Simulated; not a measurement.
# Sb6Ti4Cu2, PBE: a self-consistent calculation at fixed positions

Program: an electronic-structure code (development build), plane waves with its own PAW datasets. The cell is a slab in vacuum. It was generated, and needn't be a real material.

## Input

Lengths are in Å, energies in eV and positions fractional. Keys for the starting density, mixing and convergence are left out.

```yaml
crystal:
  lattice:
    - [3.753935, 0.0, 0.0]
    - [0.03777, 9.571711, 0.0]
    - [0.0, 0.0, 18.578784]
  atoms:
    - { symbol: Sb, position: [0.009474, 0.541255, 0.163243] }
    - { symbol: Sb, position: [0.047374, 0.724609, 0.354878] }
    - { symbol: Sb, position: [0.492531, 0.65084, 0.026069] }
    - { symbol: Sb, position: [0.500342, 0.817273, 0.206583] }
    - { symbol: Ti, position: [0.988933, 0.826856, 0.092755] }
    - { symbol: Ti, position: [0.022206, 0.015511, 0.286288] }
    - { symbol: Ti, position: [0.502226, 0.351436, 0.091448] }
    - { symbol: Ti, position: [0.52086, 0.537415, 0.283922] }
    - { symbol: Sb, position: [0.500866, 0.045709, 0.044461] }
    - { symbol: Sb, position: [0.511594, 0.223961, 0.239298] }
    - { symbol: Cu, position: [0.011206, 0.143069, 0.139775] }
    - { symbol: Cu, position: [0.020747, 0.313862, 0.32909] }
kpoints:
  mp_grid: { grid: [5, 2, 1], shift: [0.5, 0.5, 0.0] }
magnetization:
  spin_polarized: false
scf:
  occupations: { method: fermi_dirac }
  lower_state_search: "off"
hamiltonian:
  pseudopotentials: { kind: paw }
  xc: pbe
basis:
  ecutwfc: 420
```

## Result

- Free energy: -62153.8432 eV per cell, -5179.4869 eV per atom (its zero depends on the PAW datasets)
- Energy extrapolated to zero smearing: -62153.6129 eV per cell
- Valence electrons: 176
- k-points at the start of the run: 5
- Spin: not polarised

Electrons near each atom are the smooth valence density's integral over a sphere (radii in Å: Sb 1.40, Ti 1.40, Cu 1.40). The spheres may overlap, only waves up to 11 Å⁻¹ are summed, and the values aren't ionic charges.

| Atom | Electrons |
|---|---|
| Sb 1 | 13.13 |
| Sb 2 | 13.01 |
| Sb 3 | 13.06 |
| Sb 4 | 13.12 |
| Ti 5 | 10.80 |
| Ti 6 | 10.57 |
| Ti 7 | 10.54 |
| Ti 8 | 10.63 |
| Sb 9 | 13.07 |
| Sb 10 | 13.22 |
| Cu 11 | 18.47 |
| Cu 12 | 18.30 |

Long-wave Fourier components of the smooth valence density, as its integral over the cell times exp(-iG·r), in electrons:

| h k l | d, Å | Re | Im |
|---|---|---|---|
| 0 0 1 | 18.579 | 50.0 | -127 |
| 0 1 0 | 9.572 | 0.54 | -4.91 |
| 0 0 2 | 9.289 | -35.5 | -33.7 |
| 0 1 1 | 8.509 | -0.41 | 3.80 |
| 0 1 -1 | 8.509 | 20.7 | 1.36 |
| 0 1 2 | 6.666 | 0.81 | 1.99 |
| 0 1 -2 | 6.666 | 7.53 | 28.6 |
| 0 0 3 | 6.193 | 18.3 | -11.3 |
| 0 1 3 | 5.199 | -2.22 | 2.25 |
| 0 1 -3 | 5.199 | -13.9 | 8.19 |
| 0 2 0 | 4.786 | -19.8 | -15.8 |
| 0 0 4 | 4.645 | -9.08 | -37.8 |
| 0 2 1 | 4.635 | 2.08 | 0.26 |
| 0 2 -1 | 4.635 | 13.1 | -33.7 |

This state isn't known to be the ground state.
